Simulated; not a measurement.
# V4O6, r2SCAN: a self-consistent calculation at fixed positions

Program: an electronic-structure code (development build), plane waves with its own PAW datasets. The cell is a known structure type with other elements put in, at an estimated volume. It was generated, and needn't be a real material.

## Input

Lengths are in Å, energies in eV and positions fractional. Keys for the starting density, mixing and convergence are left out.

```yaml
crystal:
  lattice:
    - [4.774963, 0.0, 0.0]
    - [-2.387481, 1.378415, 4.345577]
    - [2.387481, -4.135246, 0.0]
  atoms:
    - { symbol: V, position: [0.35218, 0.05654, 0.35218] }
    - { symbol: V, position: [0.14782, 0.44346, 0.14782] }
    - { symbol: V, position: [0.64782, 0.94346, 0.64782] }
    - { symbol: V, position: [0.85218, 0.55654, 0.85218] }
    - { symbol: O, position: [0.55625, 0.75, 0.25] }
    - { symbol: O, position: [0.25, 0.75, 0.94375] }
    - { symbol: O, position: [0.94375, 0.75, 0.55625] }
    - { symbol: O, position: [0.44375, 0.25, 0.75] }
    - { symbol: O, position: [0.75, 0.25, 0.05625] }
    - { symbol: O, position: [0.05625, 0.25, 0.44375] }
kpoints:
  mp_grid: { grid: [5, 4, 5], shift: [0.0, 0.0, 0.0] }
magnetization:
  spin_polarized: false
scf:
  occupations: { method: fermi_dirac }
  lower_state_search: "off"
hamiltonian:
  pseudopotentials: { kind: paw }
  xc: r2scan
basis:
  ecutwfc: 500
```

## Result

- Free energy: -15087.0972 eV per cell, -1508.7097 eV per atom (its zero depends on the PAW datasets)
- Energy extrapolated to zero smearing: -15086.9358 eV per cell
- Valence electrons: 88
- k-points at the start of the run: 33
- Spin: not polarised

Electrons near each atom are the smooth valence density's integral over a sphere (radii in Å: V 1.40, O 0.95). The spheres may overlap, only waves up to 11 Å⁻¹ are summed, and the values aren't ionic charges.

| Atom | Electrons |
|---|---|
| V 1 | 13.80 |
| V 2 | 13.80 |
| V 3 | 13.80 |
| V 4 | 13.80 |
| O 5 | 5.94 |
| O 6 | 5.94 |
| O 7 | 5.94 |
| O 8 | 5.94 |
| O 9 | 5.94 |
| O 10 | 5.94 |

Long-wave Fourier components of the smooth valence density, as its integral over the cell times exp(-iG·r), in electrons:

| h k l | d, Å | Re | Im |
|---|---|---|---|
| 0 1 -1 | 3.492 | -13.3 | 0.00 |
| 1 0 1 | 3.492 | -13.3 | 0.00 |
| 1 -1 0 | 3.492 | -13.3 | 0.00 |
| 0 1 1 | 2.560 | -22.2 | 0.00 |
| 1 1 0 | 2.560 | -22.2 | 0.00 |
| 1 -2 1 | 2.560 | -22.2 | 0.00 |
| 1 -1 2 | 2.388 | 16.7 | 0.00 |
| 2 -1 1 | 2.388 | 16.7 | 0.00 |
| 1 0 -1 | 2.388 | 16.7 | 0.00 |
| 0 2 0 | 2.173 | -1.37 | 0.00 |
| 1 0 2 | 2.092 | 16.5 | 0.00 |
| 1 1 -1 | 2.092 | 16.5 | 0.00 |
| 1 -1 -1 | 2.092 | -16.5 | 0.00 |
| 2 0 1 | 2.092 | -16.5 | 0.00 |

This state isn't known to be the ground state.
